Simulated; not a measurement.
# NaOCN, PBE: a self-consistent calculation at fixed positions

Program: an electronic-structure code (development build), plane waves with its own PAW datasets. The cell is strained, with displaced atoms. It was generated, and needn't be a real material.

## Input

Lengths are in Å, energies in eV and positions fractional. Keys for the starting density, mixing and convergence are left out.

```yaml
crystal:
  lattice:
    - [1.094418, -3.281288, 0.085208]
    - [-0.026667, 1.906527, -3.010823]
    - [4.258693, 3.380775, 0.0247]
  atoms:
    - { symbol: Na, position: [0.498782, 0.496132, 0.502838] }
    - { symbol: O, position: [0.924775, 0.083531, 0.761401] }
    - { symbol: C, position: [0.993757, 0.006603, 0.987439] }
    - { symbol: "N", position: [0.076858, 0.921089, 0.227634] }
kpoints:
  mp_grid: { grid: [6, 6, 4], shift: [0.0, 0.0, 0.5] }
magnetization:
  spin_polarized: false
scf:
  occupations: { method: fermi_dirac }
  lower_state_search: "off"
hamiltonian:
  pseudopotentials: { kind: paw }
  xc: pbe
basis:
  ecutwfc: 420
```

## Result

- Free energy: -2689.6754 eV per cell, -672.4189 eV per atom (its zero depends on the PAW datasets)
- Energy extrapolated to zero smearing: -2689.6754 eV per cell
- Valence electrons: 24
- k-points at the start of the run: 72
- Spin: not polarised

Electrons near each atom are the smooth valence density's integral over a sphere (radii in Å: Na 1.40, O 0.95, C 1.06, N 1.02). The spheres may overlap, only waves up to 11 Å⁻¹ are summed, and the values aren't ionic charges.

| Atom | Electrons |
|---|---|
| Na 1 | 8.38 |
| O 2 | 6.16 |
| C 3 | 5.89 |
| N 4 | 5.31 |

Long-wave Fourier components of the smooth valence density, as its integral over the cell times exp(-iG·r), in electrons:

| h k l | d, Å | Re | Im |
|---|---|---|---|
| 0 0 1 | 5.029 | -3.76 | 1.23 |
| 1 -1 -1 | 3.011 | 2.52 | -0.63 |
| 0 1 0 | 2.973 | 2.34 | -0.83 |
| 1 0 0 | 2.866 | 2.29 | 0.45 |
| 1 -1 0 | 2.840 | 12.7 | 0.91 |
| 0 1 1 | 2.785 | 12.7 | 1.01 |
| 1 0 -1 | 2.755 | 12.4 | -0.90 |
| 0 0 2 | 2.514 | 1.09 | -0.37 |
| 1 -1 -2 | 2.386 | 5.15 | -0.80 |
| 0 1 -1 | 2.381 | 4.95 | -0.72 |
| 1 0 1 | 2.289 | 5.06 | 0.97 |
| 1 -1 1 | 2.148 | -8.71 | 0.82 |
| 1 0 -2 | 2.127 | -8.65 | -0.69 |
| 0 1 2 | 2.114 | -8.48 | 0.63 |

This state isn't known to be the ground state.
